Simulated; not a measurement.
# S2F2Tb2, PBE: a self-consistent calculation at fixed positions

Program: an electronic-structure code (development build), plane waves with its own PAW datasets. The cell is strained, with displaced atoms. It was generated, and needn't be a real material.

## Input

Lengths are in Å, energies in eV and positions fractional. Keys for the starting density, mixing and convergence are left out.

```yaml
crystal:
  lattice:
    - [3.746855, -0.002372, 0.055985]
    - [-0.002372, 3.694409, 0.067544]
    - [0.100483, 0.121228, 7.02978]
  atoms:
    - { symbol: S, position: [0.274464, 0.252838, 0.639902] }
    - { symbol: S, position: [0.755979, 0.760895, 0.37353] }
    - { symbol: F, position: [0.743769, 0.252824, 0.998343] }
    - { symbol: F, position: [0.274009, 0.702688, 0.009425] }
    - { symbol: Tb, position: [0.264502, 0.25463, 0.221812] }
    - { symbol: Tb, position: [0.757949, 0.733357, 0.77219] }
kpoints:
  mp_grid: { grid: [5, 5, 3], shift: [0.0, 0.0, 0.0] }
magnetization:
  spin_polarized: false
scf:
  occupations: { method: fermi_dirac }
  lower_state_search: "off"
hamiltonian:
  pseudopotentials: { kind: paw }
  xc: pbe
basis:
  ecutwfc: 420
```

## Result

- Free energy: -23308.9275 eV per cell, -3884.8212 eV per atom (its zero depends on the PAW datasets)
- Energy extrapolated to zero smearing: -23308.1329 eV per cell
- Valence electrons: 64
- k-points at the start of the run: 38
- Spin: not polarised

Electrons near each atom are the smooth valence density's integral over a sphere (radii in Å: S 1.32, F 0.96, Tb 1.40). The spheres may overlap, only waves up to 11 Å⁻¹ are summed, and the values aren't ionic charges.

| Atom | Electrons |
|---|---|
| S 1 | 5.39 |
| S 2 | 5.37 |
| F 3 | 6.74 |
| F 4 | 6.75 |
| Tb 5 | 16.85 |
| Tb 6 | 16.84 |

Long-wave Fourier components of the smooth valence density, as its integral over the cell times exp(-iG·r), in electrons:

| h k l | d, Å | Re | Im |
|---|---|---|---|
| 0 0 1 | 7.024 | 11.7 | 0.07 |
| 1 0 0 | 3.746 | -2.11 | 0.15 |
| 0 1 0 | 3.693 | -3.45 | -0.34 |
| 0 0 2 | 3.512 | -13.7 | -1.44 |
| 1 0 1 | 3.346 | -21.4 | 0.72 |
| 0 1 1 | 3.317 | -21.7 | -1.98 |
| 1 0 -1 | 3.266 | 19.2 | -1.91 |
| 0 1 -1 | 3.222 | 17.1 | 0.11 |
| 1 -1 0 | 2.632 | 15.1 | -0.55 |
| 1 1 0 | 2.627 | -14.7 | 2.10 |
| 1 0 2 | 2.600 | -11.5 | 1.09 |
| 0 1 2 | 2.591 | -9.81 | 0.06 |
| 1 0 -2 | 2.525 | 10.0 | -0.75 |
| 0 1 -2 | 2.501 | 8.76 | -0.28 |

This state isn't known to be the ground state.
